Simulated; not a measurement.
# HoB6, r2SCAN +U: a self-consistent calculation at fixed positions

Program: an electronic-structure code (development build), plane waves with its own PAW datasets. The cell is a known structure type with other elements put in, at an estimated volume. It was generated, and needn't be a real material.

## Input

Lengths are in Å, energies in eV and positions fractional. Keys for the starting density, mixing and convergence are left out.

```yaml
crystal:
  lattice:
    - [4.02390779, 0.0, 0.0]
    - [0.0, 4.02390779, 0.0]
    - [0.0, 0.0, 4.02390779]
  atoms:
    - { symbol: Ho, position: [0.5, 0.5, 0.5], spin: 4.0 }
    - { symbol: B, position: [0.293, 0.0, 0.0] }
    - { symbol: B, position: [0.0, 0.293, 0.0] }
    - { symbol: B, position: [0.707, 0.0, 0.0] }
    - { symbol: B, position: [0.0, 0.707, 0.0] }
    - { symbol: B, position: [0.0, 0.0, 0.293] }
    - { symbol: B, position: [0.0, 0.0, 0.707] }
kpoints:
  mp_grid: { grid: [5, 5, 5], shift: [0.0, 0.0, 0.0] }
magnetization:
  spin_polarized: true
scf:
  occupations: { method: fermi_dirac }
hamiltonian:
  pseudopotentials: { kind: paw }
  xc: r2scan
  hubbard:
    projectors: all-electron-ortho-atomic
    sites: [{ species: Ho, l: f, u_eff: 3.63 }]
basis:
  ecutwfc: 500
```

## Result

- Free energy: -12274.0451 eV per cell, -1753.4350 eV per atom (its zero depends on the PAW datasets)
- Energy extrapolated to zero smearing: -12274.0082 eV per cell
- Valence electrons: 39
- k-points at the start of the run: 63 (the crystal's symmetry wasn't imposed)
- Spin: collinear
- Total spin moment of the cell: about 3.5 μB

Electrons near each atom are the smooth valence density's integral over a sphere (radii in Å: Ho 1.40, B 1.15). The spheres may overlap, only waves up to 11 Å⁻¹ are summed, and the values aren't ionic charges. The spin moments are the program's own, from other spheres that don't overlap.

| Atom | Electrons | Spin moment, μB |
|---|---|---|
| Ho 1 | 18.79 | 3.54 |
| B 2 | 3.92 | 0.00 |
| B 3 | 3.92 | 0.00 |
| B 4 | 3.92 | 0.00 |
| B 5 | 3.92 | 0.00 |
| B 6 | 3.92 | 0.00 |
| B 7 | 3.92 | 0.00 |

Eigenvalues of the Hubbard occupation matrices (spin up; spin down):

- Ho 1 4f: 1.00 1.00 1.00 1.00 1.00 1.00 1.00; 0.00 0.00 0.01 0.49 1.00 1.00 1.00

Long-wave Fourier components of the smooth valence density, as its integral over the cell times exp(-iG·r), in electrons:

| h k l | d, Å | Re | Im |
|---|---|---|---|
| 0 0 1 | 4.024 | -8.92 | 0.00 |
| 0 1 0 | 4.024 | -8.92 | 0.00 |
| 1 0 0 | 4.024 | -8.92 | 0.00 |
| 0 1 1 | 2.845 | 14.3 | 0.00 |
| 0 1 -1 | 2.845 | 14.3 | 0.00 |
| 1 0 1 | 2.845 | 14.3 | 0.00 |
| 1 0 -1 | 2.845 | 14.3 | 0.00 |
| 1 1 0 | 2.845 | 14.3 | 0.00 |
| 1 -1 0 | 2.845 | 14.3 | 0.00 |
| 1 1 1 | 2.323 | -12.5 | 0.00 |
| 1 1 -1 | 2.323 | -12.5 | 0.00 |
| 1 -1 1 | 2.323 | -12.5 | 0.00 |
| 1 -1 -1 | 2.323 | -12.5 | 0.00 |
| 0 0 2 | 2.012 | 10.8 | 0.00 |

This state isn't known to be the ground state. An open f shell has many self-consistent states, and a run often ends in a higher one.
